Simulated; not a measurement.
# Cd2F4, PBE: a self-consistent calculation at fixed positions

Program: an electronic-structure code (development build), plane waves with its own PAW datasets. The cell is a known structure type with other elements put in, at an estimated volume. It was generated, and needn't be a real material.

## Input

Lengths are in Å, energies in eV and positions fractional. Keys for the starting density, mixing and convergence are left out.

```yaml
crystal:
  lattice:
    - [5.069748, 0.0, 0.0]
    - [0.0, 5.069748, 0.0]
    - [0.0, 0.0, 3.377389]
  atoms:
    - { symbol: Cd, position: [0.0, 0.0, 0.0] }
    - { symbol: Cd, position: [0.5, 0.5, 0.5] }
    - { symbol: F, position: [0.3035, 0.3035, 0.0] }
    - { symbol: F, position: [0.1965, 0.8035, 0.5] }
    - { symbol: F, position: [0.6965, 0.6965, 0.0] }
    - { symbol: F, position: [0.8035, 0.1965, 0.5] }
kpoints:
  mp_grid: { grid: [4, 4, 5], shift: [0.5, 0.5, 0.5] }
magnetization:
  spin_polarized: false
scf:
  occupations: { method: gaussian, width: 0.0104 }
  lower_state_search: "off"
hamiltonian:
  pseudopotentials: { kind: paw }
  xc: pbe
basis:
  ecutwfc: 420
```

## Result

- Free energy: -19744.0475 eV per cell, -3290.6746 eV per atom (its zero depends on the PAW datasets)
- Energy extrapolated to zero smearing: -19744.0475 eV per cell
- Valence electrons: 68
- k-points at the start of the run: 9
- Spin: not polarised

Electrons near each atom are the smooth valence density's integral over a sphere (radii in Å: Cd 1.40, F 0.96). The spheres may overlap, only waves up to 11 Å⁻¹ are summed, and the values aren't ionic charges.

| Atom | Electrons |
|---|---|
| Cd 1 | 18.75 |
| Cd 2 | 18.75 |
| F 3 | 6.72 |
| F 4 | 6.72 |
| F 5 | 6.72 |
| F 6 | 6.72 |

Long-wave Fourier components of the smooth valence density, as its integral over the cell times exp(-iG·r), in electrons:

| h k l | d, Å | Re | Im |
|---|---|---|---|
| 1 1 0 | 3.585 | 32.3 | 0.00 |
| 1 -1 0 | 3.585 | 32.3 | 0.00 |
| 0 1 1 | 2.811 | 18.8 | 0.00 |
| 0 1 -1 | 2.811 | 18.8 | 0.00 |
| 1 0 1 | 2.811 | 18.8 | 0.00 |
| 1 0 -1 | 2.811 | 18.8 | 0.00 |
| 0 2 0 | 2.535 | 8.40 | 0.00 |
| 2 0 0 | 2.535 | 8.40 | 0.00 |
| 1 1 1 | 2.458 | -17.3 | 0.00 |
| 1 1 -1 | 2.458 | -17.3 | 0.00 |
| 1 -1 1 | 2.458 | 17.3 | 0.00 |
| 1 -1 -1 | 2.458 | 17.3 | 0.00 |
| 1 2 0 | 2.267 | 10.7 | 0.00 |
| 1 -2 0 | 2.267 | -10.7 | 0.00 |

This state isn't known to be the ground state.
